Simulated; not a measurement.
# Ti2N2Br2, revPBE: a self-consistent calculation at fixed positions

Program: an electronic-structure code (development build), plane waves with its own PAW datasets. The cell is disordered. It was generated, and needn't be a real material.

## Input

Lengths are in Å, energies in eV and positions fractional. Keys for the starting density, mixing and convergence are left out.

```yaml
crystal:
  lattice:
    - [4.683641, -0.834133, 0.866387]
    - [-0.104203, 5.021148, 0.334804]
    - [-0.03567, -1.281463, 4.691296]
  atoms:
    - { symbol: Ti, position: [0.4261, 0.342837, 0.182902] }
    - { symbol: Ti, position: [0.251367, 0.939252, 0.634389] }
    - { symbol: "N", position: [0.357006, 0.484908, 0.72742] }
    - { symbol: "N", position: [0.726797, 0.011872, 0.817504] }
    - { symbol: Br, position: [0.843463, 0.432568, 0.647299] }
    - { symbol: Br, position: [0.994225, 0.663456, 0.143284] }
kpoints:
  mp_grid: { grid: [4, 4, 4], shift: [0.0, 0.0, 0.5] }
magnetization:
  spin_polarized: false
scf:
  occupations: { method: gaussian, width: 0.0367 }
  lower_state_search: "off"
hamiltonian:
  pseudopotentials: { kind: paw }
  xc: revpbe
basis:
  ecutwfc: 420
```

## Result

- Free energy: -11344.8891 eV per cell, -1890.8149 eV per atom (its zero depends on the PAW datasets)
- Energy extrapolated to zero smearing: -11344.8858 eV per cell
- Valence electrons: 48
- k-points at the start of the run: 32
- Spin: not polarised

Electrons near each atom are the smooth valence density's integral over a sphere (radii in Å: Ti 1.40, N 1.02, Br 1.40). The spheres may overlap, only waves up to 11 Å⁻¹ are summed, and the values aren't ionic charges.

| Atom | Electrons |
|---|---|
| Ti 1 | 10.41 |
| Ti 2 | 10.39 |
| N 3 | 4.46 |
| N 4 | 4.39 |
| Br 5 | 6.07 |
| Br 6 | 6.13 |

Long-wave Fourier components of the smooth valence density, as the integral over the cell of the density times exp(-iG·r), in electrons:

| h k l | d, Å | Re | Im |
|---|---|---|---|
| 0 1 0 | 4.881 | -3.31 | -2.90 |
| 0 0 1 | 4.687 | -1.09 | 6.65 |
| 1 0 0 | 4.677 | -4.32 | -8.48 |
| 0 1 -1 | 3.704 | 0.22 | -10.4 |
| 1 0 1 | 3.660 | -1.83 | 6.62 |
| 1 -1 0 | 3.651 | 0.85 | -10.5 |
| 1 -1 1 | 3.345 | -0.28 | -3.95 |
| 1 1 0 | 3.157 | 3.04 | 6.54 |
| 0 1 1 | 3.130 | -7.79 | 5.57 |
| 1 0 -1 | 3.045 | -2.00 | 1.58 |
| 1 1 1 | 2.637 | 6.33 | 12.9 |
| 1 1 -1 | 2.601 | -10.2 | 6.68 |
| 1 -1 -1 | 2.567 | 7.26 | 8.95 |
| 0 2 0 | 2.441 | 7.60 | 9.51 |

This state isn't known to be the ground state.
